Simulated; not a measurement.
# CePd3B, r2SCAN +U: a self-consistent calculation at fixed positions

Program: an electronic-structure code (development build), plane waves with its own PAW datasets. The cell is strained, with displaced atoms. It was generated, and needn't be a real material.

## Input

Lengths are in Å, energies in eV and positions fractional. Keys for the starting density, mixing and convergence are left out.

```yaml
crystal:
  lattice:
    - [4.216715, -0.002007, -0.000862]
    - [-0.002007, 4.20895, 0.004662]
    - [-0.000862, 0.004662, 4.215398]
  atoms:
    - { symbol: Ce, position: [0.024841, 0.986312, 0.010349] }
    - { symbol: Pd, position: [0.9982, 0.512984, 0.500465] }
    - { symbol: Pd, position: [0.477686, 0.958656, 0.507905] }
    - { symbol: Pd, position: [0.519713, 0.48283, 0.031719] }
    - { symbol: B, position: [0.512675, 0.470569, 0.535272] }
kpoints:
  mp_grid: { grid: [4, 4, 4], shift: [0.0, 0.5, 0.0] }
magnetization:
  spin_polarized: false
scf:
  occupations: { method: gaussian, width: 0.2904 }
hamiltonian:
  pseudopotentials: { kind: paw }
  xc: r2scan
  hubbard:
    projectors: all-electron-ortho-atomic
    sites:
      - { species: Ce, l: f, u_eff: 3.17 }
      - { species: Pd, l: d, u_eff: 0.64 }
basis:
  ecutwfc: 500
```

## Result

- Free energy: -27703.4886 eV per cell, -5540.6977 eV per atom (its zero depends on the PAW datasets)
- Energy extrapolated to zero smearing: -27703.3655 eV per cell
- Valence electrons: 69
- k-points at the start of the run: 32
- Spin: not polarised

Electrons near each atom are the smooth valence density's integral over a sphere (radii in Å: Ce 1.40, Pd 1.40, B 1.15). The spheres may overlap, only waves up to 11 Å⁻¹ are summed, and the values aren't ionic charges.

| Atom | Electrons |
|---|---|
| Ce 1 | 9.39 |
| Pd 2 | 17.71 |
| Pd 3 | 17.72 |
| Pd 4 | 17.70 |
| B 5 | 3.27 |

Eigenvalues of the Hubbard occupation matrices (for one spin):

- Ce 1 4f: 0.01 0.01 0.01 0.02 0.03 0.03 0.39
- Pd 2 4d: 0.88 0.92 0.92 0.94 0.94
- Pd 3 4d: 0.88 0.92 0.92 0.94 0.94
- Pd 4 4d: 0.88 0.92 0.93 0.94 0.94

Long-wave Fourier components of the smooth valence density, as the integral over the cell of the density times exp(-iG·r), in electrons:

| h k l | d, Å | Re | Im |
|---|---|---|---|
| 1 0 0 | 4.217 | -9.11 | -1.02 |
| 0 0 1 | 4.215 | -9.51 | -2.09 |
| 0 1 0 | 4.209 | -9.62 | 3.54 |
| 1 0 -1 | 2.982 | -6.06 | 0.95 |
| 0 1 1 | 2.982 | -5.59 | -2.32 |
| 1 0 1 | 2.981 | -5.47 | 3.25 |
| 1 -1 0 | 2.980 | -6.20 | -3.84 |
| 1 1 0 | 2.978 | -4.91 | -4.08 |
| 0 1 -1 | 2.975 | -4.97 | -6.76 |
| 1 -1 -1 | 2.436 | 30.6 | -0.53 |
| 1 1 1 | 2.433 | 29.8 | 0.28 |
| 1 -1 1 | 2.431 | 29.6 | -5.17 |
| 1 1 -1 | 2.430 | 29.6 | 4.95 |
| 2 0 0 | 2.108 | 25.6 | -0.21 |

This state isn't known to be the ground state. Spin polarisation was switched off, and a magnetic state may lie much lower.
